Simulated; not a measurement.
# SnS6As5, PBE: a self-consistent calculation at fixed positions

Program: an electronic-structure code (development build), plane waves with its own PAW datasets. The system is an isolated atom, molecule or cluster in a periodic box.

## Input

Lengths are in Å, energies in eV and positions fractional. Keys for the starting density, mixing and convergence are left out.

```yaml
crystal:
  lattice:
    - [17.390034, 0.0, 0.0]
    - [0.0, 17.390034, 0.0]
    - [0.0, 0.0, 17.390034]
  atoms:
    - { symbol: Sn, position: [0.5, 0.5, 0.5] }
    - { symbol: S, position: [0.585331793, 0.571925987, 0.408622818] }
    - { symbol: As, position: [0.688347663, 0.608720778, 0.47313624] }
    - { symbol: S, position: [0.395044343, 0.537936473, 0.408622818] }
    - { symbol: As, position: [0.311690003, 0.608720778, 0.47313624] }
    - { symbol: S, position: [0.480376136, 0.609862461, 0.591377182] }
    - { symbol: S, position: [0.519623864, 0.390137539, 0.408622818] }
    - { symbol: As, position: [0.500018833, 0.282525824, 0.47313624] }
    - { symbol: As, position: [0.499981167, 0.717474176, 0.52686376] }
    - { symbol: S, position: [0.414668207, 0.428074013, 0.591377182] }
    - { symbol: As, position: [0.311652337, 0.391279222, 0.52686376] }
    - { symbol: S, position: [0.228297997, 0.462063527, 0.591377182] }
kpoints:
  mp_grid: { grid: [1, 1, 1], shift: [0.0, 0.0, 0.0] }
magnetization:
  spin_polarized: false
scf:
  occupations: { method: fermi_dirac }
  lower_state_search: "off"
hamiltonian:
  pseudopotentials: { kind: paw }
  xc: pbe
basis:
  ecutwfc: 420
```

## Result

- Free energy: -35710.3187 eV per cell, -2975.8599 eV per atom (its zero depends on the PAW datasets)
- Energy extrapolated to zero smearing: -35710.0036 eV per cell
- Valence electrons: 125
- k-points at the start of the run: 1
- Spin: not polarised

Electrons near each atom are the smooth valence density's integral over a sphere (radii in Å: Sn 1.40, S 1.32, As 1.40). The spheres may overlap, only waves up to 11 Å⁻¹ are summed, and the values aren't ionic charges.

| Atom | Electrons |
|---|---|
| Sn 1 | 12.35 |
| S 2 | 5.26 |
| As 3 | 13.74 |
| S 4 | 5.29 |
| As 5 | 13.69 |
| S 6 | 5.26 |
| S 7 | 5.26 |
| As 8 | 13.73 |
| As 9 | 13.73 |
| S 10 | 5.30 |
| As 11 | 13.99 |
| S 12 | 5.13 |

Long-wave Fourier components of the smooth valence density, as its integral over the cell times exp(-iG·r), in electrons:

| h k l | d, Å | Re | Im |
|---|---|---|---|
| 0 0 1 | 17.390 | -116 | -2.42 |
| 0 1 0 | 17.390 | -85.1 | 9.29 |
| 1 0 0 | 17.390 | -85.4 | -23.1 |
| 0 1 1 | 12.297 | 78.0 | -7.19 |
| 0 1 -1 | 12.297 | 77.9 | -10.8 |
| 1 0 1 | 12.297 | 86.5 | 24.8 |
| 1 0 -1 | 12.297 | 71.6 | 17.2 |
| 1 1 0 | 12.297 | 42.7 | 14.7 |
| 1 -1 0 | 12.297 | 64.0 | 24.2 |
| 1 1 1 | 10.040 | -40.8 | -19.0 |
| 1 1 -1 | 10.040 | -36.4 | -7.06 |
| 1 -1 1 | 10.040 | -69.0 | -22.8 |
| 1 -1 -1 | 10.040 | -48.3 | -21.1 |
| 0 0 2 | 8.695 | 92.4 | 4.60 |

This state isn't known to be the ground state.
